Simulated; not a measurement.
# Sr9Au6, a composed functional: a self-consistent calculation at fixed positions

Program: an electronic-structure code (development build), plane waves with its own PAW datasets. The cell is a slab in vacuum. It was generated, and needn't be a real material.

## Input

Lengths are in Å, energies in eV and positions fractional. Keys for the starting density, mixing and convergence are left out.

```yaml
crystal:
  lattice:
    - [8.266936, 0.0, 0.0]
    - [2.712788, 7.841275, 0.0]
    - [0.0, 0.0, 15.760198]
  atoms:
    - { symbol: Sr, position: [0.397921, 0.386365, 0.25125] }
    - { symbol: Sr, position: [0.934043, 0.864187, 0.432664] }
    - { symbol: Au, position: [0.224615, 0.811716, 0.329162] }
    - { symbol: Au, position: [0.657459, 0.293666, 0.398102] }
    - { symbol: Au, position: [0.72122, 0.546991, 0.142622] }
    - { symbol: Au, position: [0.093835, 0.565529, 0.373018] }
    - { symbol: Au, position: [0.72048, 0.004844, 0.299152] }
    - { symbol: Au, position: [0.392346, 0.624117, 0.042598] }
    - { symbol: Sr, position: [0.654906, 0.633979, 0.35256] }
    - { symbol: Sr, position: [0.097082, 0.358276, 0.024299] }
    - { symbol: Sr, position: [0.930436, 0.280833, 0.259557] }
    - { symbol: Sr, position: [0.451429, 0.908609, 0.17025] }
    - { symbol: Sr, position: [0.956525, 0.750018, 0.180923] }
    - { symbol: Sr, position: [0.360524, 0.079021, 0.43609] }
    - { symbol: Sr, position: [0.712457, 0.214338, 0.080021] }
kpoints:
  mp_grid: { grid: [3, 3, 1], shift: [0.5, 0.0, 0.0] }
magnetization:
  spin_polarized: false
scf:
  occupations: { method: fermi_dirac }
  lower_state_search: "off"
hamiltonian:
  pseudopotentials: { kind: paw }
  xc:
    exchange: { pbe: { weight: 1.0, kappa: 1.169, mu: 0.1415 } }
    correlation: pbe
basis:
  ecutwfc: 420
```

## Result

- Free energy: -109641.3225 eV per cell, -7309.4215 eV per atom (its zero depends on the PAW datasets)
- Energy extrapolated to zero smearing: -109641.1628 eV per cell
- Valence electrons: 204
- k-points at the start of the run: 5
- Spin: not polarised

Electrons near each atom are the smooth valence density's integral over a sphere (radii in Å: Sr 1.40, Au 1.40). The spheres may overlap, only waves up to 11 Å⁻¹ are summed, and the values aren't ionic charges.

| Atom | Electrons |
|---|---|
| Sr 1 | 8.02 |
| Sr 2 | 8.25 |
| Au 3 | 17.84 |
| Au 4 | 17.84 |
| Au 5 | 17.85 |
| Au 6 | 17.89 |
| Au 7 | 17.88 |
| Au 8 | 17.69 |
| Sr 9 | 8.06 |
| Sr 10 | 7.92 |
| Sr 11 | 8.06 |
| Sr 12 | 7.99 |
| Sr 13 | 8.03 |
| Sr 14 | 7.94 |
| Sr 15 | 8.01 |

Long-wave Fourier components of the smooth valence density, as the integral over the cell of the density times exp(-iG·r), in electrons:

| h k l | d, Å | Re | Im |
|---|---|---|---|
| 0 0 1 | 15.760 | -10.4 | -136 |
| 0 0 2 | 7.880 | -13.6 | 31.9 |
| 0 1 0 | 7.841 | -23.3 | 16.7 |
| 1 0 0 | 7.813 | -9.02 | 17.0 |
| 0 1 1 | 7.020 | -9.32 | 12.3 |
| 0 1 -1 | 7.020 | -38.7 | -5.94 |
| 1 0 1 | 7.000 | 6.36 | 2.13 |
| 1 0 -1 | 7.000 | -32.3 | -4.44 |
| 1 1 0 | 6.746 | 25.4 | 13.6 |
| 1 1 1 | 6.202 | 13.4 | -41.5 |
| 1 1 -1 | 6.202 | -8.61 | -13.6 |
| 0 1 2 | 5.558 | -13.7 | 6.97 |
| 0 1 -2 | 5.558 | -16.6 | -23.1 |
| 1 0 2 | 5.548 | 4.28 | -1.98 |

This state isn't known to be the ground state.
